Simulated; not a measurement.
# SnHf3O, PBE: a self-consistent calculation at fixed positions

Program: an electronic-structure code (development build), plane waves with its own PAW datasets. The cell is a known structure type with other elements put in, then strained and with its atoms displaced. It was generated, and needn't be a real material.

## Input

Lengths are in Å, energies in eV and positions fractional. Keys for the starting density, mixing and convergence are left out.

```yaml
crystal:
  lattice:
    - [4.593819, 0.073965, -0.058008]
    - [0.073965, 4.58943, -0.033508]
    - [-0.058008, -0.033508, 4.365447]
  atoms:
    - { symbol: Sn, position: [0.525053, 0.51034, 0.487618] }
    - { symbol: Hf, position: [0.519774, 0.979324, 0.002926] }
    - { symbol: Hf, position: [0.999368, 0.524876, 0.018707] }
    - { symbol: Hf, position: [0.99946, 0.990672, 0.52397] }
    - { symbol: O, position: [0.97744, 0.998501, 0.969551] }
kpoints:
  mp_grid: { grid: [4, 4, 4], shift: [0.0, 0.0, 0.0] }
magnetization:
  spin_polarized: false
scf:
  occupations: { method: fermi_dirac }
  lower_state_search: "off"
hamiltonian:
  pseudopotentials: { kind: paw }
  xc: pbe
basis:
  ecutwfc: 420
```

## Result

- Free energy: -53757.2360 eV per cell, -10751.4472 eV per atom (its zero depends on the PAW datasets)
- Energy extrapolated to zero smearing: -53757.1413 eV per cell
- Valence electrons: 98
- k-points at the start of the run: 36
- Spin: not polarised

Electrons near each atom are the smooth valence density's integral over a sphere (radii in Å: Sn 1.40, Hf 1.40, O 0.95). The spheres may overlap, only waves up to 11 Å⁻¹ are summed, and the values aren't ionic charges.

| Atom | Electrons |
|---|---|
| Sn 1 | 12.37 |
| Hf 2 | 24.12 |
| Hf 3 | 24.10 |
| Hf 4 | 24.29 |
| O 5 | 5.85 |

Long-wave Fourier components of the smooth valence density, as its integral over the cell times exp(-iG·r), in electrons:

| h k l | d, Å | Re | Im |
|---|---|---|---|
| 1 0 0 | 4.591 | 16.0 | 5.28 |
| 0 1 0 | 4.587 | 15.8 | 8.21 |
| 0 0 1 | 4.364 | 15.6 | 0.44 |
| 1 1 0 | 3.298 | -5.17 | 2.62 |
| 1 0 -1 | 3.204 | -5.11 | -0.89 |
| 1 -1 0 | 3.194 | -4.23 | 0.47 |
| 0 1 -1 | 3.185 | -4.97 | -2.42 |
| 0 1 1 | 3.139 | -4.43 | 9.56 |
| 1 0 1 | 3.123 | -4.96 | 3.97 |
| 1 1 -1 | 2.668 | -50.5 | -1.23 |
| 1 1 1 | 2.596 | -49.5 | 8.14 |
| 1 -1 -1 | 2.587 | -48.6 | -1.16 |
| 1 -1 1 | 2.568 | -48.8 | 8.06 |
| 2 0 0 | 2.295 | 51.0 | -4.17 |

This state isn't known to be the ground state.
